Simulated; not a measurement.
# TbO2, r2SCAN +U with spin-orbit coupling: a self-consistent calculation at fixed positions

Program: an electronic-structure code (development build), plane waves with its own PAW datasets. The cell is a known structure type with other elements put in, at an estimated volume. It was generated, and needn't be a real material.

## Input

Lengths are in Å, energies in eV and positions fractional. Keys for the starting density, mixing and convergence are left out.

```yaml
crystal:
  lattice:
    - [0.0, 2.53893688, 2.53893688]
    - [2.53893688, 0.0, 2.53893688]
    - [2.53893688, 2.53893688, 0.0]
  atoms:
    - { symbol: Tb, position: [0.0, 0.0, 0.0] }
    - { symbol: O, position: [0.25, 0.25, 0.25] }
    - { symbol: O, position: [0.75, 0.75, 0.75] }
kpoints:
  mp_grid: { grid: [6, 6, 6], shift: [0.0, 0.0, 0.0] }
magnetization:
  noncollinear: true
  spin_orbit: true
scf:
  occupations: { method: fermi_dirac }
hamiltonian:
  pseudopotentials: { kind: paw_fr }
  xc: r2scan
  hubbard:
    projectors: all-electron-ortho-atomic
    sites: [{ species: Tb, l: f, u: 6.15, j: 0.78 }]
basis:
  ecutwfc: 500
```

## Result

- Free energy: -11072.1737 eV per cell, -3690.7246 eV per atom (its zero depends on the PAW datasets)
- Energy extrapolated to zero smearing: -11072.1140 eV per cell
- Valence electrons: 31
- k-points at the start of the run: 112 (the crystal's symmetry wasn't imposed)
- Spin: spinor wavefunctions, with every site's spin moment under 0.01 μB

Electrons near each atom are the smooth valence density's integral over a sphere (radii in Å: Tb 1.40, O 0.95). The spheres may overlap, only waves up to 11 Å⁻¹ are summed, and the values aren't ionic charges.

| Atom | Electrons |
|---|---|
| Tb 1 | 17.29 |
| O 2 | 5.77 |
| O 3 | 5.77 |

Eigenvalues of the Hubbard occupation matrices (spin and orbital together):

- Tb 1 4f: 0.01 0.01 0.01 0.01 0.04 0.04 0.96 0.96 0.99 0.99 0.99 0.99 0.99 0.99

Long-wave Fourier components of the smooth valence density, as its integral over the cell times exp(-iG·r), in electrons:

| h k l | d, Å | Re | Im |
|---|---|---|---|
| 0 0 1 | 2.932 | 11.4 | 0.00 |
| 0 1 0 | 2.932 | 11.4 | 0.00 |
| 1 0 0 | 2.932 | 11.4 | 0.00 |
| 1 1 1 | 2.932 | 11.4 | 0.00 |
| 0 1 1 | 2.539 | 1.98 | 0.00 |
| 1 0 1 | 2.539 | 1.98 | 0.00 |
| 1 1 0 | 2.539 | 1.98 | 0.00 |
| 0 1 -1 | 1.795 | 11.6 | 0.00 |
| 1 0 -1 | 1.795 | 11.6 | 0.00 |
| 1 1 2 | 1.795 | 11.6 | 0.00 |
| 1 2 1 | 1.795 | 11.6 | 0.00 |
| 1 -1 0 | 1.795 | 11.6 | 0.00 |
| 2 1 1 | 1.795 | 11.6 | 0.00 |
| 0 1 2 | 1.531 | 4.77 | 0.00 |

A later search on this cell and these settings reached a state 1824 meV per atom lower, so the state above isn't the ground state. An open f shell has many self-consistent states, and a run often ends in a higher one.
